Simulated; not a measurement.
# Se2K2Cu2, a composed functional: a self-consistent calculation at fixed positions

Program: an electronic-structure code (development build), plane waves with its own PAW datasets. The cell matches entry 7221372 of the Crystallography Open Database, at 1.016 times its volume per atom.

## Input

Lengths are in Å, energies in eV and positions fractional. Keys for the starting density, mixing and convergence are left out.

```yaml
crystal:
  lattice:
    - [4.202256, 0.0, 0.0]
    - [-2.101128, 3.639264, 0.0]
    - [0.0, 0.0, 9.590795]
  atoms:
    - { symbol: Se, position: [0.3333, 0.6667, 0.25] }
    - { symbol: Se, position: [0.6666, 0.3333, 0.75] }
    - { symbol: K, position: [0.0, 0.0, 0.0] }
    - { symbol: K, position: [0.0, 0.0, 0.5] }
    - { symbol: Cu, position: [0.3333, 0.6667, 0.75] }
    - { symbol: Cu, position: [0.6666, 0.3333, 0.25] }
kpoints:
  mp_grid: { grid: [5, 5, 2], shift: [0.0, 0.0, 0.5] }
magnetization:
  spin_polarized: false
scf:
  occupations: { method: fermi_dirac }
  lower_state_search: "off"
hamiltonian:
  pseudopotentials: { kind: paw }
  xc: { exchange: { rpbe: 0.73, slater: 0.27 }, correlation: pbe }
basis:
  ecutwfc: 420
```

## Result

- Free energy: -27135.2796 eV per cell, -4522.5466 eV per atom (its zero depends on the PAW datasets)
- Energy extrapolated to zero smearing: -27135.2746 eV per cell
- Valence electrons: 88
- k-points at the start of the run: 9
- Spin: not polarised

Electrons near each atom are the smooth valence density's integral over a sphere (radii in Å: Se 1.40, K 1.40, Cu 1.40). The spheres may overlap, only waves up to 11 Å⁻¹ are summed, and the values aren't ionic charges.

| Atom | Electrons |
|---|---|
| Se 1 | 15.12 |
| Se 2 | 15.12 |
| K 3 | 7.78 |
| K 4 | 7.78 |
| Cu 5 | 18.53 |
| Cu 6 | 18.53 |

Long-wave Fourier components of the smooth valence density, as its integral over the cell times exp(-iG·r), in electrons:

| h k l | d, Å | Re | Im |
|---|---|---|---|
| 0 0 2 | 4.795 | -47.5 | 0.00 |
| 0 1 0 | 3.639 | -16.1 | 0.00 |
| 1 0 0 | 3.639 | -16.1 | -0.01 |
| 1 -1 0 | 3.639 | -16.1 | -0.01 |
| 0 1 1 | 3.402 | -6.16 | 0.00 |
| 0 1 -1 | 3.402 | 6.16 | 0.00 |
| 1 0 1 | 3.402 | 6.16 | 0.00 |
| 1 0 -1 | 3.402 | -6.16 | 0.00 |
| 1 -1 1 | 3.402 | -6.16 | 0.00 |
| 1 -1 -1 | 3.402 | 6.16 | 0.00 |
| 0 1 2 | 2.899 | 34.7 | 0.00 |
| 0 1 -2 | 2.899 | 34.7 | 0.00 |
| 1 0 2 | 2.899 | 34.8 | 0.01 |
| 1 0 -2 | 2.899 | 34.8 | 0.01 |

This state isn't known to be the ground state.
